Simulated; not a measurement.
# As, a composed functional: a self-consistent calculation at fixed positions

Program: an electronic-structure code (development build), plane waves with its own PAW datasets. The system is an isolated atom, molecule or cluster in a periodic box.

## Input

Lengths are in Å, energies in eV and positions fractional. Keys for the starting density, mixing and convergence are left out.

```yaml
crystal:
  lattice:
    - [11.561619, 0.0, 0.0]
    - [0.0, 10.044452, 0.0]
    - [0.0, 0.0, 8.482951]
  atoms:
    - { symbol: As, position: [0.663919, 0.255168, 0.802078] }
kpoints:
  mp_grid: { grid: [1, 1, 1], shift: [0.0, 0.0, 0.0] }
magnetization:
  spin_polarized: false
scf:
  occupations: { method: fermi_dirac }
  lower_state_search: "off"
hamiltonian:
  pseudopotentials: { kind: paw }
  xc: { exchange: r2scan, correlation: pbesol }
basis:
  ecutwfc: 500
```

## Result

- Free energy: -4865.2227 eV per cell, -4865.2227 eV per atom (its zero depends on the PAW datasets)
- Energy extrapolated to zero smearing: -4865.0148 eV per cell
- Valence electrons: 15
- k-points at the start of the run: 1
- Spin: not polarised

Electrons near each atom are the smooth valence density's integral over a sphere (radii in Å: As 1.40). The spheres may overlap, only waves up to 11 Å⁻¹ are summed, and the values aren't ionic charges.

| Atom | Electrons |
|---|---|
| As 1 | 13.44 |

Long-wave Fourier components of the smooth valence density, as its integral over the cell times exp(-iG·r), in electrons:

| h k l | d, Å | Re | Im |
|---|---|---|---|
| 1 0 0 | 11.562 | -7.46 | 12.4 |
| 0 1 0 | 10.044 | -0.47 | -14.3 |
| 0 0 1 | 8.483 | 4.52 | 13.3 |
| 1 1 0 | 7.583 | 12.1 | 6.74 |
| 1 -1 0 | 7.583 | -11.6 | -7.51 |
| 1 0 1 | 6.839 | -13.3 | -2.89 |
| 1 0 -1 | 6.839 | 8.80 | 10.4 |
| 0 1 1 | 6.481 | 12.6 | -4.75 |
| 0 1 -1 | 6.481 | -12.9 | -3.92 |
| 2 0 0 | 5.781 | -6.17 | -11.6 |
| 1 1 1 | 5.653 | -2.35 | 12.9 |
| 1 1 -1 | 5.653 | 9.69 | -8.76 |
| 1 -1 1 | 5.653 | 3.18 | -12.7 |
| 1 -1 -1 | 5.653 | -10.2 | 8.12 |

This state isn't known to be the ground state.
